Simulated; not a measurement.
# BO4GeLi, PBE: a self-consistent calculation at fixed positions

Program: an electronic-structure code (development build), plane waves with its own PAW datasets. The cell is strained, with displaced atoms. It was generated, and needn't be a real material.

## Input

Lengths are in Å, energies in eV and positions fractional. Keys for the starting density, mixing and convergence are left out.

```yaml
crystal:
  lattice:
    - [-0.016511, 4.642154, 0.126486]
    - [4.518109, -0.016511, -0.1735]
    - [2.383787, 2.215869, -3.459612]
  atoms:
    - { symbol: B, position: [0.779195, 0.220206, 0.465018] }
    - { symbol: O, position: [0.428589, 0.30389, 0.719502] }
    - { symbol: O, position: [0.716702, 0.195787, 0.225942] }
    - { symbol: O, position: [0.817791, 0.956565, 0.749042] }
    - { symbol: O, position: [0.035506, 0.601477, 0.221982] }
    - { symbol: Ge, position: [0.985584, 0.966529, 0.030614] }
    - { symbol: Li, position: [0.48161, 0.52684, 0.986941] }
kpoints:
  mp_grid: { grid: [5, 5, 5], shift: [0.5, 0.5, 0.0] }
magnetization:
  spin_polarized: false
scf:
  occupations: { method: fermi_dirac }
  lower_state_search: "off"
hamiltonian:
  pseudopotentials: { kind: paw }
  xc: pbe
basis:
  ecutwfc: 420
```

## Result

- Free energy: -6927.1819 eV per cell, -989.5974 eV per atom (its zero depends on the PAW datasets)
- Energy extrapolated to zero smearing: -6927.1819 eV per cell
- Valence electrons: 44
- k-points at the start of the run: 63
- Spin: not polarised

Electrons near each atom are the smooth valence density's integral over a sphere (radii in Å: B 1.15, O 0.95, Ge 1.40, Li 1.40). The spheres may overlap, only waves up to 11 Å⁻¹ are summed, and the values aren't ionic charges.

| Atom | Electrons |
|---|---|
| B 1 | 5.32 |
| O 2 | 5.69 |
| O 3 | 5.93 |
| O 4 | 5.98 |
| O 5 | 6.15 |
| Ge 6 | 15.28 |
| Li 7 | 3.48 |

Long-wave Fourier components of the smooth valence density, as the integral over the cell of the density times exp(-iG·r), in electrons:

| h k l | d, Å | Re | Im |
|---|---|---|---|
| 1 0 0 | 3.942 | 10.2 | 8.59 |
| 0 1 1 | 3.906 | 9.40 | 8.17 |
| 1 0 1 | 3.745 | 11.4 | -8.24 |
| 0 1 0 | 3.639 | 9.18 | -4.02 |
| 0 0 1 | 3.425 | 11.2 | -1.94 |
| 1 -1 0 | 3.239 | 7.75 | -1.18 |
| 1 1 1 | 3.226 | 7.23 | 0.13 |
| 1 -1 -1 | 2.471 | 10.4 | -11.9 |
| 1 1 2 | 2.368 | 12.6 | -11.9 |
| 1 1 0 | 2.329 | 11.0 | 14.4 |
| 2 0 1 | 2.318 | 1.53 | -0.97 |
| 0 2 1 | 2.254 | 0.50 | 2.50 |
| 1 -1 1 | 2.250 | 6.88 | 9.72 |
| 0 1 2 | 2.103 | 4.21 | 2.23 |

This state isn't known to be the ground state.
